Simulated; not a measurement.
# GeI2, PBE: a self-consistent calculation at fixed positions

Program: an electronic-structure code (development build), plane waves with its own PAW datasets. The cell matches entry 9009105 of the Crystallography Open Database, at 1.004 times its volume per atom.

## Input

Lengths are in Å, energies in eV and positions fractional. Keys for the starting density, mixing and convergence are left out.

```yaml
crystal:
  lattice:
    - [2.067478, 3.580972, 0.0]
    - [-2.067478, 3.580972, 0.0]
    - [0.0, 0.0, 6.798148]
  atoms:
    - { symbol: Ge, position: [0.0, 0.0, 0.0] }
    - { symbol: I, position: [0.33333, 0.33334, 0.25] }
    - { symbol: I, position: [0.66667, 0.66666, 0.75] }
kpoints:
  mp_grid: { grid: [5, 5, 3], shift: [0.0, 0.0, 0.0] }
magnetization:
  spin_polarized: false
scf:
  occupations: { method: fermi_dirac }
  lower_state_search: "off"
hamiltonian:
  pseudopotentials: { kind: paw }
  xc: pbe
basis:
  ecutwfc: 420
```

## Result

- Free energy: -19321.6889 eV per cell, -6440.5630 eV per atom (its zero depends on the PAW datasets)
- Energy extrapolated to zero smearing: -19321.6889 eV per cell
- Valence electrons: 48
- k-points at the start of the run: 12
- Spin: not polarised

Electrons near each atom are the smooth valence density's integral over a sphere (radii in Å: Ge 1.40, I 1.40). The spheres may overlap, only waves up to 11 Å⁻¹ are summed, and the values aren't ionic charges.

| Atom | Electrons |
|---|---|
| Ge 1 | 12.56 |
| I 2 | 15.09 |
| I 3 | 15.09 |

Long-wave Fourier components of the smooth valence density, as its integral over the cell times exp(-iG·r), in electrons:

| h k l | d, Å | Re | Im |
|---|---|---|---|
| 0 0 1 | 6.798 | 12.7 | 0.00 |
| 1 0 0 | 3.581 | -1.11 | 0.00 |
| 0 1 0 | 3.581 | -1.11 | 0.00 |
| 1 1 0 | 3.581 | -1.11 | 0.00 |
| 0 0 2 | 3.399 | -12.1 | 0.00 |
| 0 1 1 | 3.168 | -8.47 | 0.00 |
| 0 1 -1 | 3.168 | 28.2 | 0.00 |
| 1 0 1 | 3.168 | -8.47 | 0.00 |
| 1 0 -1 | 3.168 | 28.2 | 0.00 |
| 1 1 1 | 3.168 | 28.2 | 0.00 |
| 1 1 -1 | 3.168 | -8.47 | 0.00 |
| 0 1 2 | 2.465 | 16.8 | 0.00 |
| 0 1 -2 | 2.465 | 16.9 | 0.00 |
| 1 0 2 | 2.465 | 16.8 | 0.00 |

This state isn't known to be the ground state.
